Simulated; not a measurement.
# Mg3Lu3Sm3, r2SCAN: a self-consistent calculation at fixed positions

Program: an electronic-structure code (development build), plane waves with its own PAW datasets. The cell is a known structure type with other elements put in, at an estimated volume. It was generated, and needn't be a real material.

## Input

Lengths are in Å, energies in eV and positions fractional. Keys for the starting density, mixing and convergence are left out.

```yaml
crystal:
  lattice:
    - [3.816764, 6.610826, 0.0]
    - [-3.816764, 6.610826, 0.0]
    - [0.0, 0.0, 4.631242]
  atoms:
    - { symbol: Mg, position: [0.2444, 0.7556, 0.5] }
    - { symbol: Mg, position: [0.7556, 0.0, 0.5] }
    - { symbol: Mg, position: [0.0, 0.2444, 0.5] }
    - { symbol: Lu, position: [0.0, 0.0, 0.0] }
    - { symbol: Lu, position: [0.3333, 0.3334, 0.5] }
    - { symbol: Lu, position: [0.6667, 0.6666, 0.5] }
    - { symbol: Sm, position: [0.57582, 0.42418, 0.0] }
    - { symbol: Sm, position: [0.42418, 0.0, 0.0] }
    - { symbol: Sm, position: [0.0, 0.57582, 0.0] }
kpoints:
  mp_grid: { grid: [3, 3, 4], shift: [0.0, 0.0, 0.5] }
magnetization:
  spin_polarized: false
scf:
  occupations: { method: fermi_dirac }
  lower_state_search: standard
hamiltonian:
  pseudopotentials: { kind: paw }
  xc: r2scan
basis:
  ecutwfc: 500
```

## Result

- Free energy: -74767.2636 eV per cell, -8307.4737 eV per atom (its zero depends on the PAW datasets)
- Energy extrapolated to zero smearing: -74767.0024 eV per cell
- Valence electrons: 153
- k-points at the start of the run: 18 (the crystal's symmetry wasn't imposed)
- Spin: not polarised

Electrons near each atom are the smooth valence density's integral over a sphere (radii in Å: Mg 1.40, Lu 1.40, Sm 1.40). The spheres may overlap, only waves up to 11 Å⁻¹ are summed, and the values aren't ionic charges.

| Atom | Electrons |
|---|---|
| Mg 1 | 9.09 |
| Mg 2 | 9.09 |
| Mg 3 | 9.09 |
| Lu 4 | 22.95 |
| Lu 5 | 22.98 |
| Lu 6 | 22.98 |
| Sm 7 | 13.76 |
| Sm 8 | 13.76 |
| Sm 9 | 13.76 |

Long-wave Fourier components of the smooth valence density, as its integral over the cell times exp(-iG·r), in electrons:

| h k l | d, Å | Re | Im |
|---|---|---|---|
| 0 1 0 | 6.611 | -0.96 | 0.00 |
| 1 0 0 | 6.611 | -0.93 | 0.00 |
| 1 1 0 | 6.611 | -0.93 | 0.00 |
| 0 0 1 | 4.631 | -10.3 | 0.00 |
| 1 -1 0 | 3.817 | 38.0 | -2.98 |
| 1 2 0 | 3.817 | 38.0 | -2.98 |
| 2 1 0 | 3.817 | 38.0 | 2.98 |
| 0 1 1 | 3.793 | 21.9 | 0.00 |
| 0 1 -1 | 3.793 | 21.9 | 0.00 |
| 1 0 1 | 3.793 | 21.9 | 0.00 |
| 1 0 -1 | 3.793 | 21.9 | 0.00 |
| 1 1 1 | 3.793 | 21.9 | 0.00 |
| 1 1 -1 | 3.793 | 21.9 | 0.00 |
| 0 2 0 | 3.305 | 13.0 | 0.00 |

This state isn't known to be the ground state.
